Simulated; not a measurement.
# Cu2S2, PBE: a self-consistent calculation at fixed positions

Program: an electronic-structure code (development build), plane waves with its own PAW datasets. The cell is a known structure type with other elements put in, at an estimated volume. It was generated, and needn't be a real material.

## Input

Lengths are in Å, energies in eV and positions fractional. Keys for the starting density, mixing and convergence are left out.

```yaml
crystal:
  lattice:
    - [3.79583574, 0.0, 0.0]
    - [0.0, 3.79583574, 0.0]
    - [0.0, 0.0, 5.18876886]
  atoms:
    - { symbol: Cu, position: [0.75, 0.25, 0.0], spin: 1, spin_axis: [1.0, 0.0, 0.0] }
    - { symbol: Cu, position: [0.25, 0.75, 0.0], spin: 1, spin_axis: [1.0, 0.0, 0.0] }
    - { symbol: S, position: [0.25, 0.25, 0.2523] }
    - { symbol: S, position: [0.75, 0.75, 0.7477] }
kpoints:
  mp_grid: { grid: [5, 5, 4], shift: [0.0, 0.0, 0.5] }
magnetization:
  noncollinear: true
  spin_orbit: false
  spin_spiral: { q: [0.0, 0.0, 0.0] }
scf:
  occupations: { method: fermi_dirac }
hamiltonian:
  pseudopotentials: { kind: paw }
  xc: pbe
basis:
  ecutwfc: 420
```

## Result

- Free energy: -15054.7560 eV per cell, -3763.6890 eV per atom (its zero depends on the PAW datasets)
- Energy extrapolated to zero smearing: -15054.6947 eV per cell
- Valence electrons: 50
- k-points at the start of the run: 12
- Spin: spinor wavefunctions, with every site's spin moment under 0.01 μB

Electrons near each atom are the smooth valence density's integral over a sphere (radii in Å: Cu 1.40, S 1.32). The spheres may overlap, only waves up to 11 Å⁻¹ are summed, and the values aren't ionic charges.

| Atom | Electrons |
|---|---|
| Cu 1 | 18.82 |
| Cu 2 | 18.82 |
| S 3 | 5.32 |
| S 4 | 5.32 |

Long-wave Fourier components of the smooth valence density, as the integral over the cell of the density times exp(-iG·r), in electrons:

| h k l | d, Å | Re | Im |
|---|---|---|---|
| 0 0 1 | 5.189 | 34.1 | 0.00 |
| 0 1 1 | 3.064 | -5.34 | 0.00 |
| 0 1 -1 | 3.064 | 5.34 | 0.00 |
| 1 0 1 | 3.064 | -5.34 | 0.00 |
| 1 0 -1 | 3.064 | 5.34 | 0.00 |
| 1 1 0 | 2.684 | 23.3 | 0.00 |
| 1 -1 0 | 2.684 | -23.3 | 0.00 |
| 0 0 2 | 2.594 | 23.2 | 0.00 |
| 1 1 1 | 2.384 | 25.7 | 0.00 |
| 1 1 -1 | 2.384 | 25.7 | 0.00 |
| 1 -1 1 | 2.384 | -25.7 | 0.00 |
| 1 -1 -1 | 2.384 | -25.7 | 0.00 |
| 0 1 2 | 2.142 | -0.06 | 0.00 |
| 0 1 -2 | 2.142 | 0.06 | 0.00 |

This state isn't known to be the ground state.
